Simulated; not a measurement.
# WCl6, a composed functional: a self-consistent calculation at fixed positions

Program: an electronic-structure code (development build), plane waves with its own PAW datasets. The cell matches entry 1537510 of the Crystallography Open Database, at 0.992 times its volume per atom.

## Input

Lengths are in Å, energies in eV and positions fractional. Keys for the starting density, mixing and convergence are left out.

```yaml
crystal:
  lattice:
    - [3.036253, 5.258942, 0.0]
    - [-3.036253, 5.258942, 0.0]
    - [-3.036253, 1.752977, 5.545849]
  atoms:
    - { symbol: W, position: [0.0, 0.0, 0.0] }
    - { symbol: Cl, position: [0.375, 0.84, 0.24] }
    - { symbol: Cl, position: [0.785, 0.135, 0.24] }
    - { symbol: Cl, position: [0.08, 0.545, 0.24] }
    - { symbol: Cl, position: [0.625, 0.16, 0.76] }
    - { symbol: Cl, position: [0.215, 0.865, 0.76] }
    - { symbol: Cl, position: [0.92, 0.455, 0.76] }
kpoints:
  mp_grid: { grid: [2, 3, 2], shift: [0, 0, 0] }
magnetization:
  spin_polarized: false
scf:
  occupations: { method: cold, width: 0.0321 }
hamiltonian:
  pseudopotentials: { kind: paw }
  xc:
    exchange: hjs_pbesol
    correlation: pbesol
    exx: { coeff: 0.245, omega: 0.263 }
basis:
  ecutwfc: 420
```

## Result

The hybrid ran on the mesh above. Its free energy and density were then corrected to a 4×4×3 mesh, by adding the change that a PBEsol run showed between the two meshes.

- Free energy: -16696.3339 eV per cell, -2385.1906 eV per atom (its zero depends on the PAW datasets)
- Valence electrons: 56
- k-points at the start of the run: 8
- Spin: not polarised

Electrons near each atom are the smooth valence density's integral over a sphere (radii in Å: W 1.40, Cl 1.28). The spheres may overlap, only waves up to 11 Å⁻¹ are summed, and the values aren't ionic charges.

| Atom | Electrons |
|---|---|
| W 1 | 12.84 |
| Cl 2 | 6.29 |
| Cl 3 | 6.29 |
| Cl 4 | 6.29 |
| Cl 5 | 6.29 |
| Cl 6 | 6.29 |
| Cl 7 | 6.29 |

Long-wave Fourier components of the smooth valence density, as its integral over the cell times exp(-iG·r), in electrons:

| h k l | d, Å | Re | Im |
|---|---|---|---|
| 0 0 1 | 5.546 | 13.3 | 0.00 |
| 1 0 0 | 5.014 | 14.8 | 0.00 |
| 1 1 0 | 5.014 | 14.8 | 0.00 |
| 0 1 1 | 5.014 | 14.8 | 0.00 |
| 1 1 1 | 4.445 | 12.3 | 0.00 |
| 0 1 0 | 4.445 | 12.2 | 0.00 |
| 1 0 -1 | 4.445 | 12.2 | 0.00 |
| 1 0 1 | 3.262 | 6.18 | 0.00 |
| 0 1 2 | 3.262 | 6.18 | 0.00 |
| 1 1 -1 | 3.262 | 6.18 | 0.00 |
| 2 1 0 | 3.036 | -2.66 | 0.00 |
| 1 2 1 | 3.036 | -2.66 | 0.00 |
| 1 -1 -1 | 3.036 | -2.66 | 0.00 |
| 0 1 -1 | 2.812 | 4.20 | 0.00 |

This state isn't known to be the ground state.
